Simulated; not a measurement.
# Cd4Sb4Ca2, a composed functional: a self-consistent calculation at fixed positions

Program: an electronic-structure code (development build), plane waves with its own PAW datasets. The cell is a known structure type with other elements put in, at an estimated volume. It was generated, and needn't be a real material.

## Input

Lengths are in Å, energies in eV and positions fractional. Keys for the starting density, mixing and convergence are left out.

```yaml
crystal:
  lattice:
    - [4.315609, 0.0, 0.0]
    - [-2.157804, 3.73743, 0.0]
    - [0.0, 0.0, 18.441368]
  atoms:
    - { symbol: Cd, position: [0.33333, 0.66667, 0.17198] }
    - { symbol: Cd, position: [0.66667, 0.33333, 0.67198] }
    - { symbol: Cd, position: [0.33333, 0.66667, 0.32802] }
    - { symbol: Cd, position: [0.66667, 0.33333, 0.82802] }
    - { symbol: Sb, position: [0.33333, 0.66667, 0.60362] }
    - { symbol: Sb, position: [0.66667, 0.33333, 0.10362] }
    - { symbol: Sb, position: [0.33333, 0.66667, 0.89638] }
    - { symbol: Sb, position: [0.66667, 0.33333, 0.39638] }
    - { symbol: Ca, position: [0.0, 0.0, 0.0] }
    - { symbol: Ca, position: [0.0, 0.0, 0.5] }
kpoints:
  mp_grid: { grid: [5, 5, 1], shift: [0.0, 0.0, 0.5] }
magnetization:
  spin_polarized: false
scf:
  occupations: { method: fermi_dirac, width: 0.037 }
  lower_state_search: "off"
hamiltonian:
  pseudopotentials: { kind: paw }
  xc: { exchange: rpw86, correlation: pbe }
basis:
  ecutwfc: 420
```

## Result

- Free energy: -63019.6529 eV per cell, -6301.9653 eV per atom (its zero depends on the PAW datasets)
- Energy extrapolated to zero smearing: -63019.6341 eV per cell
- Valence electrons: 160
- k-points at the start of the run: 5
- Spin: not polarised

Electrons near each atom are the smooth valence density's integral over a sphere (radii in Å: Cd 1.40, Sb 1.40, Ca 1.40). The spheres may overlap, only waves up to 11 Å⁻¹ are summed, and the values aren't ionic charges.

| Atom | Electrons |
|---|---|
| Cd 1 | 18.78 |
| Cd 2 | 18.78 |
| Cd 3 | 18.78 |
| Cd 4 | 18.78 |
| Sb 5 | 13.23 |
| Sb 6 | 13.23 |
| Sb 7 | 13.23 |
| Sb 8 | 13.23 |
| Ca 9 | 8.49 |
| Ca 10 | 8.49 |

Long-wave Fourier components of the smooth valence density, as its integral over the cell times exp(-iG·r), in electrons:

| h k l | d, Å | Re | Im |
|---|---|---|---|
| 0 0 2 | 9.221 | -9.16 | 0.00 |
| 0 0 4 | 4.610 | -50.6 | 0.00 |
| 0 1 0 | 3.737 | -38.3 | 0.00 |
| 1 0 0 | 3.737 | -38.3 | 0.00 |
| 1 -1 0 | 3.737 | -38.3 | 0.00 |
| 0 1 1 | 3.663 | 24.4 | 0.00 |
| 0 1 -1 | 3.663 | -24.4 | 0.00 |
| 1 0 1 | 3.663 | -24.4 | 0.00 |
| 1 0 -1 | 3.663 | 24.4 | 0.00 |
| 1 -1 1 | 3.663 | 24.4 | 0.00 |
| 1 -1 -1 | 3.663 | -24.4 | 0.00 |
| 0 1 2 | 3.464 | 23.5 | 0.00 |
| 0 1 -2 | 3.464 | 23.5 | 0.00 |
| 1 0 2 | 3.464 | 23.5 | 0.00 |

This state isn't known to be the ground state.
